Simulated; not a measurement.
# TiF2, r2SCAN: a self-consistent calculation at fixed positions

Program: an electronic-structure code (development build), plane waves with its own PAW datasets. The system is an isolated atom, molecule or cluster in a periodic box.

## Input

Lengths are in Å, energies in eV and positions fractional. Keys for the starting density, mixing and convergence are left out.

```yaml
crystal:
  lattice:
    - [12.3106, 0.0, 0.0]
    - [0.0, 12.3106, 0.0]
    - [0.0, 0.0, 12.3106]
  atoms:
    - { symbol: Ti, position: [0.5, 0.5, 0.5] }
    - { symbol: F, position: [0.5, 0.5, 0.671073227] }
    - { symbol: F, position: [0.5, 0.5, 0.328926773] }
kpoints:
  mp_grid: { grid: [1, 1, 1], shift: [0.0, 0.0, 0.0] }
magnetization:
  spin_polarized: false
scf:
  occupations: { method: fermi_dirac, width: 0.036 }
  lower_state_search: "off"
hamiltonian:
  pseudopotentials: { kind: paw }
  xc: r2scan
basis:
  ecutwfc: 500
```

## Result

- Free energy: -4121.5525 eV per cell, -1373.8508 eV per atom (its zero depends on the PAW datasets)
- Energy extrapolated to zero smearing: -4121.5231 eV per cell
- Valence electrons: 26
- k-points at the start of the run: 1
- Spin: not polarised

Electrons near each atom are the smooth valence density's integral over a sphere (radii in Å: Ti 1.40, F 0.96). The spheres may overlap, only waves up to 11 Å⁻¹ are summed, and the values aren't ionic charges.

| Atom | Electrons |
|---|---|
| Ti 1 | 10.45 |
| F 2 | 6.65 |
| F 3 | 6.65 |

Long-wave Fourier components of the smooth valence density, as its integral over the cell times exp(-iG·r), in electrons:

| h k l | d, Å | Re | Im |
|---|---|---|---|
| 0 0 1 | 12.311 | -17.7 | 0.00 |
| 0 1 0 | 12.311 | -25.4 | 0.00 |
| 1 0 0 | 12.311 | -25.4 | 0.00 |
| 0 1 1 | 8.705 | 17.2 | 0.00 |
| 0 1 -1 | 8.705 | 17.2 | 0.00 |
| 1 0 1 | 8.705 | 17.2 | 0.00 |
| 1 0 -1 | 8.705 | 17.2 | 0.00 |
| 1 1 0 | 8.705 | 24.8 | 0.00 |
| 1 -1 0 | 8.705 | 24.8 | 0.00 |
| 1 1 1 | 7.107 | -16.8 | 0.00 |
| 1 1 -1 | 7.107 | -16.8 | 0.00 |
| 1 -1 1 | 7.107 | -16.8 | 0.00 |
| 1 -1 -1 | 7.107 | -16.8 | 0.00 |
| 0 0 2 | 6.155 | 2.18 | 0.00 |

This state isn't known to be the ground state.
